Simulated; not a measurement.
# K2O4Yb2, r2SCAN: a self-consistent calculation at fixed positions

Program: an electronic-structure code (development build), plane waves with its own PAW datasets. The cell is a known structure type with other elements put in, at an estimated volume. It was generated, and needn't be a real material.

## Input

Lengths are in Å, energies in eV and positions fractional. Keys for the starting density, mixing and convergence are left out.

```yaml
crystal:
  lattice:
    - [0.0, 5.82365579, 0.0]
    - [-1.6811478, 0.97060964, 6.32361232]
    - [1.6811478, 0.97060964, 6.32361232]
  atoms:
    - { symbol: K, position: [0.0, 0.0, 0.0] }
    - { symbol: K, position: [0.5, 0.5, 0.5] }
    - { symbol: O, position: [0.3885, 0.8345, 0.8345] }
    - { symbol: O, position: [0.8885, 0.3345, 0.3345] }
    - { symbol: O, position: [0.1115, 0.6655, 0.6655] }
    - { symbol: O, position: [0.6115, 0.1655, 0.1655] }
    - { symbol: Yb, position: [0.25, 0.25, 0.25] }
    - { symbol: Yb, position: [0.75, 0.75, 0.75] }
kpoints:
  mp_grid: { grid: [3, 6, 6], shift: [0.5, 0.5, 0.5] }
magnetization:
  spin_polarized: true
scf:
  occupations: { method: fermi_dirac }
hamiltonian:
  pseudopotentials: { kind: paw }
  xc: r2scan
basis:
  ecutwfc: 500
```

## Result

- Free energy: -32982.5103 eV per cell, -4122.8138 eV per atom (its zero depends on the PAW datasets)
- Energy extrapolated to zero smearing: -32982.5021 eV per cell
- Valence electrons: 90
- k-points at the start of the run: 33
- Spin: collinear
- Total spin moment of the cell: about 2.0 μB

Electrons near each atom are the smooth valence density's integral over a sphere (radii in Å: K 1.40, O 0.95, Yb 1.40). The spheres may overlap, only waves up to 11 Å⁻¹ are summed, and the values aren't ionic charges. The spin moments are the program's own, from other spheres that don't overlap.

| Atom | Electrons | Spin moment, μB |
|---|---|---|
| K 1 | 7.89 | 0.00 |
| K 2 | 7.89 | 0.00 |
| O 3 | 5.74 | 0.04 |
| O 4 | 5.74 | 0.04 |
| O 5 | 5.74 | 0.04 |
| O 6 | 5.74 | 0.04 |
| Yb 7 | 22.28 | 0.92 |
| Yb 8 | 22.28 | 0.92 |

Long-wave Fourier components of the smooth valence density, as its integral over the cell times exp(-iG·r), in electrons:

| h k l | d, Å | Re | Im |
|---|---|---|---|
| 0 1 1 | 6.324 | -39.2 | 0.00 |
| 0 2 2 | 3.162 | 34.0 | 0.00 |
| 1 0 1 | 2.878 | -19.0 | 0.00 |
| 1 1 0 | 2.878 | -19.0 | 0.00 |
| 2 0 0 | 2.878 | -19.0 | 0.00 |
| 1 0 -1 | 2.784 | 24.1 | 0.00 |
| 1 -1 0 | 2.784 | 24.1 | 0.00 |
| 2 1 1 | 2.784 | 24.1 | 0.00 |
| 1 1 2 | 2.482 | 49.4 | 0.00 |
| 1 2 1 | 2.482 | 49.4 | 0.00 |
| 2 -1 -1 | 2.482 | 49.4 | 0.00 |
| 1 -2 -1 | 2.310 | -8.72 | 0.00 |
| 1 -1 -2 | 2.310 | -8.72 | 0.00 |
| 2 2 2 | 2.310 | -8.72 | 0.00 |

This state isn't known to be the ground state.
